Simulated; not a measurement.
# Pt8La4, r2SCAN: a self-consistent calculation at fixed positions

Program: an electronic-structure code (development build), plane waves with its own PAW datasets. The cell is a known structure type with other elements put in, at an estimated volume. It was generated, and needn't be a real material.

## Input

Lengths are in Å, energies in eV and positions fractional. Keys for the starting density, mixing and convergence are left out.

```yaml
crystal:
  lattice:
    - [5.799674, 0.0, 0.0]
    - [-2.899837, 5.022665, 0.0]
    - [0.0, 0.0, 9.453766]
  atoms:
    - { symbol: Pt, position: [0.0, 0.0, 0.0] }
    - { symbol: Pt, position: [0.0, 0.0, 0.5] }
    - { symbol: La, position: [0.3333, 0.6667, 0.063] }
    - { symbol: La, position: [0.6666, 0.3333, 0.563] }
    - { symbol: La, position: [0.3333, 0.6667, 0.437] }
    - { symbol: La, position: [0.6667, 0.3334, 0.937] }
    - { symbol: Pt, position: [0.833, 0.666, 0.25] }
    - { symbol: Pt, position: [0.167, 0.833, 0.75] }
    - { symbol: Pt, position: [0.334, 0.167, 0.25] }
    - { symbol: Pt, position: [0.167, 0.334, 0.75] }
    - { symbol: Pt, position: [0.833, 0.167, 0.25] }
    - { symbol: Pt, position: [0.666, 0.833, 0.75] }
kpoints:
  mp_grid: { grid: [4, 4, 2], shift: [0.0, 0.0, 0.5] }
magnetization:
  spin_polarized: false
scf:
  occupations: { method: fermi_dirac }
  lower_state_search: "off"
hamiltonian:
  pseudopotentials: { kind: paw }
  xc: r2scan
basis:
  ecutwfc: 500
```

## Result

- Free energy: -125364.4211 eV per cell, -10447.0351 eV per atom (its zero depends on the PAW datasets)
- Energy extrapolated to zero smearing: -125364.2784 eV per cell
- Valence electrons: 188
- k-points at the start of the run: 10
- Spin: not polarised

Electrons near each atom are the smooth valence density's integral over a sphere (radii in Å: Pt 1.40, La 1.40). The spheres may overlap, only waves up to 11 Å⁻¹ are summed, and the values aren't ionic charges.

| Atom | Electrons |
|---|---|
| Pt 1 | 16.88 |
| Pt 2 | 16.88 |
| La 3 | 8.12 |
| La 4 | 8.12 |
| La 5 | 8.12 |
| La 6 | 8.12 |
| Pt 7 | 16.86 |
| Pt 8 | 16.86 |
| Pt 9 | 16.86 |
| Pt 10 | 16.86 |
| Pt 11 | 16.86 |
| Pt 12 | 16.86 |

Long-wave Fourier components of the smooth valence density, as the integral over the cell of the density times exp(-iG·r), in electrons:

| h k l | d, Å | Re | Im |
|---|---|---|---|
| 1 -1 0 | 5.023 | 30.1 | 0.00 |
| 0 1 0 | 5.023 | 30.1 | 0.00 |
| 1 0 0 | 5.023 | 30.1 | 0.00 |
| 0 0 2 | 4.727 | -39.0 | 0.00 |
| 1 -1 1 | 4.436 | -16.1 | 0.00 |
| 1 -1 -1 | 4.436 | 16.1 | 0.00 |
| 0 1 1 | 4.436 | -16.1 | 0.00 |
| 0 1 -1 | 4.436 | 16.1 | 0.00 |
| 1 0 1 | 4.436 | 16.1 | 0.00 |
| 1 0 -1 | 4.436 | -16.1 | 0.00 |
| 1 -1 2 | 3.442 | 5.72 | 0.00 |
| 1 -1 -2 | 3.442 | 5.72 | 0.00 |
| 0 1 2 | 3.442 | 5.72 | 0.00 |
| 0 1 -2 | 3.442 | 5.73 | 0.00 |

This state isn't known to be the ground state.
